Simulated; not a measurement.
# Mn10C4, PBE: a self-consistent calculation at fixed positions

Program: an electronic-structure code (development build), plane waves with its own PAW datasets. The cell is a slab in vacuum. It was generated, and needn't be a real material.

## Input

Lengths are in Å, energies in eV and positions fractional. Keys for the starting density, mixing and convergence are left out.

```yaml
crystal:
  lattice:
    - [4.580352, 0.0, 0.0]
    - [-0.032625, -5.080845, 0.0]
    - [0.0, 0.0, 13.199342]
  atoms:
    - { symbol: Mn, position: [0.942402, 0.621796, 0.242246] }
    - { symbol: Mn, position: [0.931758, 0.96231, 0.068642] }
    - { symbol: Mn, position: [0.735391, 0.435864, 0.06683] }
    - { symbol: Mn, position: [0.717234, 0.121085, 0.236526] }
    - { symbol: Mn, position: [0.46192, 0.807593, 0.328232] }
    - { symbol: Mn, position: [0.935435, 0.961819, 0.396745] }
    - { symbol: Mn, position: [0.706241, 0.43846, 0.375861] }
    - { symbol: Mn, position: [0.18791, 0.315557, 0.331079] }
    - { symbol: Mn, position: [0.41373, 0.800709, 0.124217] }
    - { symbol: Mn, position: [0.241668, 0.308284, 0.149977] }
    - { symbol: C, position: [0.121986, 0.95674, 0.248408] }
    - { symbol: C, position: [0.175555, 0.590922, 0.044639] }
    - { symbol: C, position: [0.513123, 0.071057, 0.041143] }
    - { symbol: C, position: [0.536693, 0.499026, 0.239572] }
kpoints:
  mp_grid: { grid: [4, 4, 1], shift: [0.0, 0.0, 0.0] }
magnetization:
  spin_polarized: false
scf:
  occupations: { method: fermi_dirac }
  lower_state_search: "off"
hamiltonian:
  pseudopotentials: { kind: paw }
  xc: pbe
basis:
  ecutwfc: 420
```

## Result

- Free energy: -39980.6664 eV per cell, -2855.7619 eV per atom (its zero depends on the PAW datasets)
- Energy extrapolated to zero smearing: -39980.2625 eV per cell
- Valence electrons: 166
- k-points at the start of the run: 10
- Spin: not polarised

Electrons near each atom are the smooth valence density's integral over a sphere (radii in Å: Mn 1.40, C 1.06). The spheres may overlap, only waves up to 11 Å⁻¹ are summed, and the values aren't ionic charges.

| Atom | Electrons |
|---|---|
| Mn 1 | 15.57 |
| Mn 2 | 14.70 |
| Mn 3 | 14.59 |
| Mn 4 | 15.18 |
| Mn 5 | 15.18 |
| Mn 6 | 14.58 |
| Mn 7 | 15.03 |
| Mn 8 | 15.10 |
| Mn 9 | 15.65 |
| Mn 10 | 15.28 |
| C 11 | 3.94 |
| C 12 | 3.66 |
| C 13 | 3.69 |
| C 14 | 4.02 |

Long-wave Fourier components of the smooth valence density, as its integral over the cell times exp(-iG·r), in electrons:

| h k l | d, Å | Re | Im |
|---|---|---|---|
| 0 0 1 | 13.199 | 19.3 | -118 |
| 0 0 2 | 6.600 | -25.3 | -5.14 |
| 0 1 0 | 5.081 | 0.13 | -2.18 |
| 0 1 1 | 4.742 | -2.13 | 2.77 |
| 0 1 -1 | 4.742 | 2.11 | -1.02 |
| 1 0 0 | 4.580 | 7.50 | 13.9 |
| 0 0 3 | 4.400 | 23.5 | -29.3 |
| 1 0 1 | 4.327 | 3.21 | -5.62 |
| 1 0 -1 | 4.327 | -8.53 | 0.92 |
| 0 1 2 | 4.026 | 5.93 | 0.84 |
| 0 1 -2 | 4.026 | 4.29 | 2.92 |
| 1 0 2 | 3.763 | -4.46 | 10.8 |
| 1 0 -2 | 3.763 | 11.2 | 2.76 |
| 1 -1 0 | 3.413 | 5.38 | 5.45 |

This state isn't known to be the ground state.
